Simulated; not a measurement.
# SrF2, r2SCAN: a self-consistent calculation at fixed positions

Program: an electronic-structure code (development build), plane waves with its own PAW datasets. The cell is strained, with displaced atoms. It was generated, and needn't be a real material.

## Input

Lengths are in Å, energies in eV and positions fractional. Keys for the starting density, mixing and convergence are left out.

```yaml
crystal:
  lattice:
    - [0.007645, 2.811023, 2.817461]
    - [2.85534, -0.00898, 2.834086]
    - [2.861005, 2.833313, -0.014645]
  atoms:
    - { symbol: Sr, position: [0.977199, 0.985083, 0.020999] }
    - { symbol: F, position: [0.212752, 0.344761, 0.251318] }
    - { symbol: F, position: [0.73557, 0.717093, 0.762826] }
kpoints:
  mp_grid: { grid: [6, 6, 6], shift: [0.5, 0.5, 0.0] }
magnetization:
  spin_polarized: false
scf:
  occupations: { method: fermi_dirac }
  lower_state_search: "off"
hamiltonian:
  pseudopotentials: { kind: paw }
  xc: r2scan
basis:
  ecutwfc: 500
```

## Result

- Free energy: -5180.9424 eV per cell, -1726.9808 eV per atom (its zero depends on the PAW datasets)
- Energy extrapolated to zero smearing: -5180.9424 eV per cell
- Valence electrons: 24
- k-points at the start of the run: 108
- Spin: not polarised

Electrons near each atom are the smooth valence density's integral over a sphere (radii in Å: Sr 1.40, F 0.96). The spheres may overlap, only waves up to 11 Å⁻¹ are summed, and the values aren't ionic charges.

| Atom | Electrons |
|---|---|
| Sr 1 | 8.20 |
| F 2 | 6.80 |
| F 3 | 6.77 |

Long-wave Fourier components of the smooth valence density, as the integral over the cell of the density times exp(-iG·r), in electrons:

| h k l | d, Å | Re | Im |
|---|---|---|---|
| 0 0 1 | 3.293 | 5.61 | -0.69 |
| 0 1 0 | 3.285 | 0.70 | 1.34 |
| 1 1 1 | 3.271 | 8.54 | 0.27 |
| 1 0 0 | 3.259 | 5.95 | 0.89 |
| 0 1 1 | 2.854 | -5.46 | 2.23 |
| 1 1 0 | 2.833 | -5.99 | 1.35 |
| 1 0 1 | 2.826 | -6.30 | -1.21 |
| 1 1 2 | 2.013 | 10.2 | -1.01 |
| 0 1 -1 | 2.012 | 9.57 | -0.59 |
| 1 2 1 | 2.011 | 8.34 | -1.22 |
| 1 0 -1 | 2.010 | 10.2 | 2.30 |
| 1 -1 0 | 2.004 | 9.07 | 2.65 |
| 2 1 1 | 1.990 | 10.0 | 1.24 |
| 0 1 2 | 1.722 | 3.52 | -0.85 |

This state isn't known to be the ground state.
